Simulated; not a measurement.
# Dy4Pb2Pd4, r2SCAN: a self-consistent calculation at fixed positions

Program: an electronic-structure code (development build), plane waves with its own PAW datasets. The cell is a slab in vacuum. It was generated, and needn't be a real material.

## Input

Lengths are in Å, energies in eV and positions fractional. Keys for the starting density, mixing and convergence are left out.

```yaml
crystal:
  lattice:
    - [7.845766, 0.0, 0.0]
    - [-0.171118, 7.863162, 0.0]
    - [0.0, 0.0, 19.33490033]
  atoms:
    - { symbol: Dy, position: [0.21119, 0.677066, 0.45502345] }
    - { symbol: Dy, position: [0.332565, 0.153383, 0.43961954] }
    - { symbol: Dy, position: [0.846271, 0.318514, 0.44067804] }
    - { symbol: Dy, position: [0.685722, 0.814795, 0.44156965] }
    - { symbol: Pb, position: [0.016321, 0.997612, 0.56038046] }
    - { symbol: Pb, position: [0.517739, 0.484049, 0.55303635] }
    - { symbol: Pd, position: [0.39285, 0.892889, 0.54881137] }
    - { symbol: Pd, position: [0.141544, 0.383324, 0.53966375] }
    - { symbol: Pd, position: [0.639524, 0.119328, 0.54393083] }
    - { symbol: Pd, position: [0.904752, 0.595299, 0.53825416] }
kpoints:
  mp_grid: { grid: [3, 3, 1], shift: [0.0, 0.5, 0.0] }
magnetization:
  spin_polarized: false
scf:
  occupations: { method: fermi_dirac }
hamiltonian:
  pseudopotentials: { kind: paw }
  xc: r2scan
efield:
  axis: 3
  dipole_correction: true
basis:
  ecutwfc: 500
```

## Result

- Free energy: -94236.5495 eV per cell, -9423.6550 eV per atom (its zero depends on the PAW datasets)
- Energy extrapolated to zero smearing: -94235.7588 eV per cell
- Valence electrons: 180
- k-points at the start of the run: 5
- Spin: not polarised

Electrons near each atom are the smooth valence density's integral over a sphere (radii in Å: Dy 1.40, Pb 1.40, Pd 1.40). The spheres may overlap, only waves up to 11 Å⁻¹ are summed, and the values aren't ionic charges.

| Atom | Electrons |
|---|---|
| Dy 1 | 17.80 |
| Dy 2 | 17.73 |
| Dy 3 | 17.75 |
| Dy 4 | 17.71 |
| Pb 5 | 11.90 |
| Pb 6 | 11.92 |
| Pd 7 | 17.20 |
| Pd 8 | 17.25 |
| Pd 9 | 17.18 |
| Pd 10 | 17.24 |

Long-wave Fourier components of the smooth valence density, as its integral over the cell times exp(-iG·r), in electrons:

| h k l | d, Å | Re | Im |
|---|---|---|---|
| 0 0 1 | 19.335 | -168 | 1.57 |
| 0 0 2 | 9.668 | 136 | -3.93 |
| 0 1 0 | 7.863 | 1.09 | -2.24 |
| 1 0 0 | 7.844 | -0.90 | -2.83 |
| 0 1 1 | 7.284 | -0.35 | 1.75 |
| 0 1 -1 | 7.284 | -0.04 | 1.70 |
| 1 0 1 | 7.269 | 1.81 | 3.47 |
| 1 0 -1 | 7.269 | -0.73 | 2.45 |
| 0 0 3 | 6.445 | -91.9 | 7.09 |
| 0 1 2 | 6.100 | -2.26 | -0.33 |
| 0 1 -2 | 6.100 | -2.11 | -0.36 |
| 1 0 2 | 6.091 | -1.60 | -4.04 |
| 1 0 -2 | 6.091 | 2.50 | -2.52 |
| 1 -1 0 | 5.615 | -28.3 | 2.87 |

This state isn't known to be the ground state.
